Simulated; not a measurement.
# BaTaP2O8, PBEsol: a self-consistent calculation at fixed positions

Program: an electronic-structure code (development build), plane waves with its own PAW datasets. The cell is a known structure type with other elements put in, then strained and with its atoms displaced. It was generated, and needn't be a real material.

## Input

Lengths are in Å, energies in eV and positions fractional. Keys for the starting density, mixing and convergence are left out.

```yaml
crystal:
  lattice:
    - [4.028074, 2.587048, -0.000291]
    - [4.029382, -2.589083, -0.000846]
    - [0.639944, -0.000982, -7.644025]
  atoms:
    - { symbol: Ba, position: [0.013001, 0.981969, 0.993592] }
    - { symbol: Ta, position: [0.983749, 0.010179, 0.478021] }
    - { symbol: P, position: [0.626252, 0.604326, 0.7104] }
    - { symbol: P, position: [0.354449, 0.35965, 0.321975] }
    - { symbol: O, position: [0.309349, 0.724684, 0.701556] }
    - { symbol: O, position: [0.219425, 0.722786, 0.324459] }
    - { symbol: O, position: [0.706764, 0.194432, 0.303515] }
    - { symbol: O, position: [0.744652, 0.28104, 0.684302] }
    - { symbol: O, position: [0.759117, 0.767824, 0.567289] }
    - { symbol: O, position: [0.202844, 0.252973, 0.454642] }
    - { symbol: O, position: [0.689404, 0.676272, 0.89789] }
    - { symbol: O, position: [0.303142, 0.27957, 0.115605] }
kpoints:
  mp_grid: { grid: [4, 4, 3], shift: [0.0, 0.0, 0.0] }
magnetization:
  spin_polarized: false
scf:
  occupations: { method: fermi_dirac }
  lower_state_search: "off"
hamiltonian:
  pseudopotentials: { kind: paw }
  xc: pbesol
basis:
  ecutwfc: 420
```

## Result

- Free energy: -21642.4464 eV per cell, -1803.5372 eV per atom (its zero depends on the PAW datasets)
- Energy extrapolated to zero smearing: -21642.3710 eV per cell
- Valence electrons: 81
- k-points at the start of the run: 26
- Spin: not polarised

Electrons near each atom are the smooth valence density's integral over a sphere (radii in Å: Ba 1.40, Ta 1.40, P 1.39, O 0.95). The spheres may overlap, only waves up to 11 Å⁻¹ are summed, and the values aren't ionic charges.

| Atom | Electrons |
|---|---|
| Ba 1 | 7.36 |
| Ta 2 | 12.52 |
| P 3 | 11.05 |
| P 4 | 9.64 |
| O 5 | 6.09 |
| O 6 | 6.00 |
| O 7 | 6.02 |
| O 8 | 6.06 |
| O 9 | 5.96 |
| O 10 | 6.18 |
| O 11 | 5.81 |
| O 12 | 5.68 |

Long-wave Fourier components of the smooth valence density, as its integral over the cell times exp(-iG·r), in electrons:

| h k l | d, Å | Re | Im |
|---|---|---|---|
| 0 0 1 | 7.644 | -16.1 | -0.26 |
| 0 1 0 | 4.351 | 6.80 | -0.48 |
| 1 0 0 | 4.349 | 6.53 | 0.67 |
| 1 1 0 | 4.015 | 14.5 | 1.46 |
| 0 1 1 | 3.858 | -17.7 | -3.00 |
| 1 0 1 | 3.856 | -18.6 | -3.74 |
| 0 0 2 | 3.822 | 4.41 | 2.57 |
| 0 1 -1 | 3.710 | 8.18 | 5.78 |
| 1 0 -1 | 3.709 | 6.51 | 2.45 |
| 1 1 1 | 3.683 | 6.57 | -0.98 |
| 1 1 -1 | 3.438 | -19.2 | -3.44 |
| 0 1 2 | 2.939 | 8.21 | 1.46 |
| 1 0 2 | 2.938 | 13.7 | 3.08 |
| 1 1 2 | 2.891 | -9.36 | 1.28 |

This state isn't known to be the ground state.
